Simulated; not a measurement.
# AgNi3N, r2SCAN: a self-consistent calculation at fixed positions

Program: an electronic-structure code (development build), plane waves with its own PAW datasets. The cell is a known structure type with other elements put in, at an estimated volume. It was generated, and needn't be a real material.

## Input

Lengths are in Å, energies in eV and positions fractional. Keys for the starting density, mixing and convergence are left out.

```yaml
crystal:
  lattice:
    - [3.81189213, 0.0, 0.0]
    - [0.0, 3.81189213, 0.0]
    - [0.0, 0.0, 3.81189213]
  atoms:
    - { symbol: Ag, position: [0.0, 0.0, 0.0] }
    - { symbol: Ni, position: [0.0, 0.5, 0.5] }
    - { symbol: Ni, position: [0.5, 0.0, 0.5] }
    - { symbol: Ni, position: [0.5, 0.5, 0.0] }
    - { symbol: "N", position: [0.5, 0.5, 0.5] }
kpoints:
  mp_grid: { grid: [5, 5, 5], shift: [0.5, 0.5, 0.5] }
magnetization:
  spin_polarized: false
scf:
  occupations: { method: fermi_dirac }
  lower_state_search: "off"
hamiltonian:
  pseudopotentials: { kind: paw }
  xc: r2scan
basis:
  ecutwfc: 500
```

## Result

- Free energy: -25524.6237 eV per cell, -5104.9247 eV per atom (its zero depends on the PAW datasets)
- Energy extrapolated to zero smearing: -25524.5476 eV per cell
- Valence electrons: 78
- k-points at the start of the run: 10
- Spin: not polarised

Electrons near each atom are the smooth valence density's integral over a sphere (radii in Å: Ag 1.40, Ni 1.38, N 1.02). The spheres may overlap, only waves up to 11 Å⁻¹ are summed, and the values aren't ionic charges.

| Atom | Electrons |
|---|---|
| Ag 1 | 18.40 |
| Ni 2 | 18.20 |
| Ni 3 | 18.20 |
| Ni 4 | 18.20 |
| N 5 | 5.12 |

Long-wave Fourier components of the smooth valence density, as its integral over the cell times exp(-iG·r), in electrons:

| h k l | d, Å | Re | Im |
|---|---|---|---|
| 0 0 1 | 3.812 | -4.21 | 0.00 |
| 0 1 0 | 3.812 | -4.21 | 0.00 |
| 1 0 0 | 3.812 | -4.21 | 0.00 |
| 0 1 1 | 2.695 | 1.70 | 0.00 |
| 0 1 -1 | 2.695 | 1.70 | 0.00 |
| 1 0 1 | 2.695 | 1.70 | 0.00 |
| 1 0 -1 | 2.695 | 1.70 | 0.00 |
| 1 1 0 | 2.695 | 1.70 | 0.00 |
| 1 -1 0 | 2.695 | 1.70 | 0.00 |
| 1 1 1 | 2.201 | 41.0 | 0.00 |
| 1 1 -1 | 2.201 | 41.0 | 0.00 |
| 1 -1 1 | 2.201 | 41.0 | 0.00 |
| 1 -1 -1 | 2.201 | 41.0 | 0.00 |
| 0 0 2 | 1.906 | 39.9 | 0.00 |

This state isn't known to be the ground state.
